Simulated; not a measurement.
# BiPd4O8Li2, PBE: a self-consistent calculation at fixed positions

Program: an electronic-structure code (development build), plane waves with its own PAW datasets. The cell is a crystal's, with a point defect. It was generated, and needn't be a real material.

## Input

Lengths are in Å, energies in eV and positions fractional. Keys for the starting density, mixing and convergence are left out.

```yaml
crystal:
  lattice:
    - [6.694786, -0.030837, -0.145051]
    - [-0.030837, 6.669169, 0.008918]
    - [-0.091421, 0.005621, 4.202752]
  atoms:
    - { symbol: Bi, position: [0.254092, 0.252074, 0.494059] }
    - { symbol: Pd, position: [0.990991, 0.996664, 0.9979] }
    - { symbol: Pd, position: [0.512651, 0.993353, 0.008676] }
    - { symbol: Pd, position: [0.490444, 0.509126, 0.01806] }
    - { symbol: Pd, position: [0.985895, 0.505769, 0.022018] }
    - { symbol: O, position: [0.244699, 0.96631, 0.227383] }
    - { symbol: O, position: [0.529736, 0.244816, 0.24093] }
    - { symbol: O, position: [0.253116, 0.530685, 0.223665] }
    - { symbol: O, position: [0.974852, 0.255208, 0.234313] }
    - { symbol: O, position: [0.755161, 0.028973, 0.764851] }
    - { symbol: O, position: [0.027835, 0.751253, 0.764686] }
    - { symbol: O, position: [0.748552, 0.464332, 0.760719] }
    - { symbol: O, position: [0.473937, 0.746055, 0.768035] }
    - { symbol: Li, position: [0.761774, 0.228909, 0.485747] }
    - { symbol: Li, position: [0.239868, 0.757315, 0.51845] }
kpoints:
  mp_grid: { grid: [3, 3, 4], shift: [0.0, 0.0, 0.0] }
magnetization:
  spin_polarized: false
scf:
  occupations: { method: fermi_dirac }
  lower_state_search: "off"
hamiltonian:
  pseudopotentials: { kind: paw }
  xc: pbe
basis:
  ecutwfc: 420
```

## Result

- Free energy: -45227.6243 eV per cell, -3015.1750 eV per atom (its zero depends on the PAW datasets)
- Energy extrapolated to zero smearing: -45227.4311 eV per cell
- Valence electrons: 141
- k-points at the start of the run: 19
- Spin: not polarised

Electrons near each atom are the smooth valence density's integral over a sphere (radii in Å: Bi 1.40, Pd 1.40, O 0.95, Li 1.40). The spheres may overlap, only waves up to 11 Å⁻¹ are summed, and the values aren't ionic charges.

| Atom | Electrons |
|---|---|
| Bi 1 | 12.93 |
| Pd 2 | 18.04 |
| Pd 3 | 17.73 |
| Pd 4 | 17.89 |
| Pd 5 | 17.94 |
| O 6 | 5.73 |
| O 7 | 5.75 |
| O 8 | 5.80 |
| O 9 | 5.80 |
| O 10 | 5.69 |
| O 11 | 5.63 |
| O 12 | 5.57 |
| O 13 | 5.65 |
| Li 14 | 4.60 |
| Li 15 | 4.40 |

Long-wave Fourier components of the smooth valence density, as its integral over the cell times exp(-iG·r), in electrons:

| h k l | d, Å | Re | Im |
|---|---|---|---|
| 1 0 0 | 6.690 | 0.23 | -9.93 |
| 0 1 0 | 6.669 | 0.24 | -10.1 |
| 1 -1 0 | 4.745 | -1.10 | 2.33 |
| 1 1 0 | 4.702 | 1.91 | 1.60 |
| 0 0 1 | 4.200 | 45.3 | -4.19 |
| 1 0 -1 | 3.628 | 15.8 | 9.91 |
| 0 1 1 | 3.558 | -16.0 | 14.0 |
| 0 1 -1 | 3.550 | 15.9 | 8.75 |
| 1 0 1 | 3.489 | -15.5 | 10.8 |
| 2 0 0 | 3.345 | 35.4 | 3.35 |
| 0 2 0 | 3.334 | 35.2 | -0.51 |
| 1 -1 -1 | 3.197 | -4.99 | 1.04 |
| 1 1 -1 | 3.178 | 5.23 | -1.50 |
| 1 -1 1 | 3.095 | -4.74 | 3.38 |

This state isn't known to be the ground state.
